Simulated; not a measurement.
# Hg2P2Na4, PBE: a self-consistent calculation at fixed positions

Program: an electronic-structure code (development build), plane waves with its own PAW datasets. The cell is a known structure type with other elements put in, at an estimated volume. It was generated, and needn't be a real material.

## Input

Lengths are in Å, energies in eV and positions fractional. Keys for the starting density, mixing and convergence are left out.

```yaml
crystal:
  lattice:
    - [4.577172, 3.684966, 0.0]
    - [4.577172, -3.684966, 0.0]
    - [0.0, 0.0, -5.596081]
  atoms:
    - { symbol: Hg, position: [0.5, 0.5, 0.0] }
    - { symbol: Hg, position: [0.5, 0.5, 0.5] }
    - { symbol: P, position: [0.2405, 0.7595, 0.75] }
    - { symbol: P, position: [0.7595, 0.2405, 0.25] }
    - { symbol: Na, position: [0.6861, 0.9685, 0.75] }
    - { symbol: Na, position: [0.3139, 0.0315, 0.25] }
    - { symbol: Na, position: [0.9685, 0.6861, 0.25] }
    - { symbol: Na, position: [0.0315, 0.3139, 0.75] }
kpoints:
  mp_grid: { grid: [3, 3, 3], shift: [0.0, 0.0, 0.0] }
magnetization:
  spin_polarized: false
scf:
  occupations: { method: fermi_dirac, width: 0.0325 }
  lower_state_search: "off"
hamiltonian:
  pseudopotentials: { kind: paw }
  xc: pbe
basis:
  ecutwfc: 420
```

## Result

- Free energy: -35084.7025 eV per cell, -4385.5878 eV per atom (its zero depends on the PAW datasets)
- Energy extrapolated to zero smearing: -35084.6928 eV per cell
- Valence electrons: 86
- k-points at the start of the run: 8
- Spin: not polarised

Electrons near each atom are the smooth valence density's integral over a sphere (radii in Å: Hg 1.40, P 1.39, Na 1.40). The spheres may overlap, only waves up to 11 Å⁻¹ are summed, and the values aren't ionic charges.

| Atom | Electrons |
|---|---|
| Hg 1 | 18.87 |
| Hg 2 | 18.87 |
| P 3 | 4.59 |
| P 4 | 4.59 |
| Na 5 | 8.24 |
| Na 6 | 8.24 |
| Na 7 | 8.24 |
| Na 8 | 8.24 |

Long-wave Fourier components of the smooth valence density, as its integral over the cell times exp(-iG·r), in electrons:

| h k l | d, Å | Re | Im |
|---|---|---|---|
| 0 1 0 | 5.741 | -24.8 | 0.00 |
| 1 0 0 | 5.741 | -24.8 | 0.00 |
| 1 1 0 | 4.577 | 21.6 | 0.00 |
| 0 1 1 | 4.007 | 4.83 | 0.00 |
| 0 1 -1 | 4.007 | -4.83 | 0.00 |
| 1 0 1 | 4.007 | -4.83 | 0.00 |
| 1 0 -1 | 4.007 | 4.83 | 0.00 |
| 1 -1 0 | 3.685 | 17.8 | 0.00 |
| 1 -1 1 | 3.078 | -25.6 | 0.00 |
| 1 -1 -1 | 3.078 | 25.6 | 0.00 |
| 0 2 0 | 2.870 | 23.8 | 0.00 |
| 2 0 0 | 2.870 | 23.8 | 0.00 |
| 1 2 0 | 2.819 | -39.6 | 0.00 |
| 2 1 0 | 2.819 | -39.6 | 0.00 |

This state isn't known to be the ground state.
